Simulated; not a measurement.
# HSnIrCa, PBE: a self-consistent calculation at fixed positions

Program: an electronic-structure code (development build), plane waves with its own PAW datasets. The cell is a known structure type with other elements put in, then strained and with its atoms displaced. It was generated, and needn't be a real material.

## Input

Lengths are in Å, energies in eV and positions fractional. Keys for the starting density, mixing and convergence are left out.

```yaml
crystal:
  lattice:
    - [2.277815, 3.786546, 0.069962]
    - [-2.208054, 3.746269, 0.049967]
    - [0.022652, 0.078442, 4.837184]
  atoms:
    - { symbol: H, position: [0.642979, 0.673409, 0.965583] }
    - { symbol: Sn, position: [0.283196, 0.388137, 0.407848] }
    - { symbol: Ir, position: [0.704594, 0.660423, 0.614327] }
    - { symbol: Ca, position: [0.022348, 0.990267, 0.963872] }
kpoints:
  mp_grid: { grid: [5, 5, 4], shift: [0.0, 0.5, 0.0] }
magnetization:
  spin_polarized: false
scf:
  occupations: { method: fermi_dirac, width: 0.0144 }
  lower_state_search: "off"
hamiltonian:
  pseudopotentials: { kind: paw }
  xc: pbe
basis:
  ecutwfc: 420
```

## Result

- Free energy: -19793.0751 eV per cell, -4948.2688 eV per atom (its zero depends on the PAW datasets)
- Energy extrapolated to zero smearing: -19793.0743 eV per cell
- Valence electrons: 42
- k-points at the start of the run: 51
- Spin: not polarised

Electrons near each atom are the smooth valence density's integral over a sphere (radii in Å: H 0.66, Sn 1.40, Ir 1.40, Ca 1.40). The spheres may overlap, only waves up to 11 Å⁻¹ are summed, and the values aren't ionic charges.

| Atom | Electrons |
|---|---|
| H 1 | 0.67 |
| Sn 2 | 12.37 |
| Ir 3 | 16.02 |
| Ca 4 | 8.43 |

Long-wave Fourier components of the smooth valence density, as its integral over the cell times exp(-iG·r), in electrons:

| h k l | d, Å | Re | Im |
|---|---|---|---|
| 0 0 1 | 4.835 | -11.4 | 4.99 |
| 1 0 0 | 3.884 | 0.72 | 1.87 |
| 0 1 0 | 3.823 | -7.63 | 5.07 |
| 1 1 0 | 3.764 | -6.27 | -1.74 |
| 1 0 1 | 3.064 | -2.24 | -0.55 |
| 1 1 1 | 3.018 | 22.5 | -2.46 |
| 0 1 1 | 3.012 | 5.67 | 0.08 |
| 1 0 -1 | 2.993 | 19.0 | -1.06 |
| 0 1 -1 | 2.986 | 22.8 | -2.06 |
| 1 1 -1 | 2.925 | 4.13 | -0.41 |
| 0 0 2 | 2.418 | 8.19 | 0.67 |
| 1 -1 0 | 2.243 | 15.9 | 1.06 |
| 2 1 0 | 2.207 | 16.2 | -1.94 |
| 1 2 0 | 2.174 | 16.3 | -3.20 |

This state isn't known to be the ground state.
